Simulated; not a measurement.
# Ca2Ni2Ga4, a composed functional: a self-consistent calculation at fixed positions

Program: an electronic-structure code (development build), plane waves with its own PAW datasets. The cell matches entry 8103269 of the Crystallography Open Database, at 1.001 times its volume per atom.

## Input

Lengths are in Å, energies in eV and positions fractional. Keys for the starting density, mixing and convergence are left out.

```yaml
crystal:
  lattice:
    - [4.058871, 0.0, 0.0]
    - [2.029436, -5.183318, 0.0]
    - [0.0, 0.0, -6.961037]
  atoms:
    - { symbol: Ca, position: [0.4421, 0.1158, 0.25] }
    - { symbol: Ca, position: [0.5579, 0.8842, 0.75] }
    - { symbol: Ni, position: [0.2814, 0.4372, 0.75] }
    - { symbol: Ni, position: [0.7186, 0.5628, 0.25] }
    - { symbol: Ga, position: [0.1608, 0.6784, 0.4432] }
    - { symbol: Ga, position: [0.8392, 0.3216, 0.9432] }
    - { symbol: Ga, position: [0.8392, 0.3216, 0.5568] }
    - { symbol: Ga, position: [0.1608, 0.6784, 0.0568] }
kpoints:
  mp_grid: { grid: [5, 4, 3], shift: [0.0, 0.0, 0.5] }
magnetization:
  spin_polarized: false
scf:
  occupations: { method: fermi_dirac, width: 0.0398 }
  lower_state_search: "off"
hamiltonian:
  pseudopotentials: { kind: paw }
  xc: { exchange: { slater: 0.28, rpbe: 0.72 }, correlation: pbe }
basis:
  ecutwfc: 420
```

## Result

- Free energy: -30264.1521 eV per cell, -3783.0190 eV per atom (its zero depends on the PAW datasets)
- Energy extrapolated to zero smearing: -30264.1401 eV per cell
- Valence electrons: 108
- k-points at the start of the run: 22
- Spin: not polarised

Electrons near each atom are the smooth valence density's integral over a sphere (radii in Å: Ca 1.40, Ni 1.38, Ga 1.40). The spheres may overlap, only waves up to 11 Å⁻¹ are summed, and the values aren't ionic charges.

| Atom | Electrons |
|---|---|
| Ca 1 | 8.51 |
| Ca 2 | 8.51 |
| Ni 3 | 17.79 |
| Ni 4 | 17.79 |
| Ga 5 | 12.12 |
| Ga 6 | 12.12 |
| Ga 7 | 12.12 |
| Ga 8 | 12.12 |

Long-wave Fourier components of the smooth valence density, as its integral over the cell times exp(-iG·r), in electrons:

| h k l | d, Å | Re | Im |
|---|---|---|---|
| 0 1 0 | 5.183 | -38.0 | 0.00 |
| 0 1 1 | 4.157 | 15.7 | 0.00 |
| 0 1 -1 | 4.157 | -15.7 | 0.00 |
| 1 0 0 | 3.780 | 3.35 | 0.00 |
| 1 1 0 | 3.780 | 3.35 | 0.00 |
| 0 0 2 | 3.481 | -12.1 | 0.00 |
| 1 0 1 | 3.321 | 12.4 | 0.00 |
| 1 0 -1 | 3.321 | -12.4 | 0.00 |
| 1 1 1 | 3.321 | -12.4 | 0.00 |
| 1 1 -1 | 3.321 | 12.4 | 0.00 |
| 0 1 2 | 2.889 | 4.94 | 0.00 |
| 0 1 -2 | 2.889 | 4.94 | 0.00 |
| 1 2 0 | 2.631 | -23.8 | 0.00 |
| 1 -1 0 | 2.631 | -23.8 | 0.00 |

This state isn't known to be the ground state.
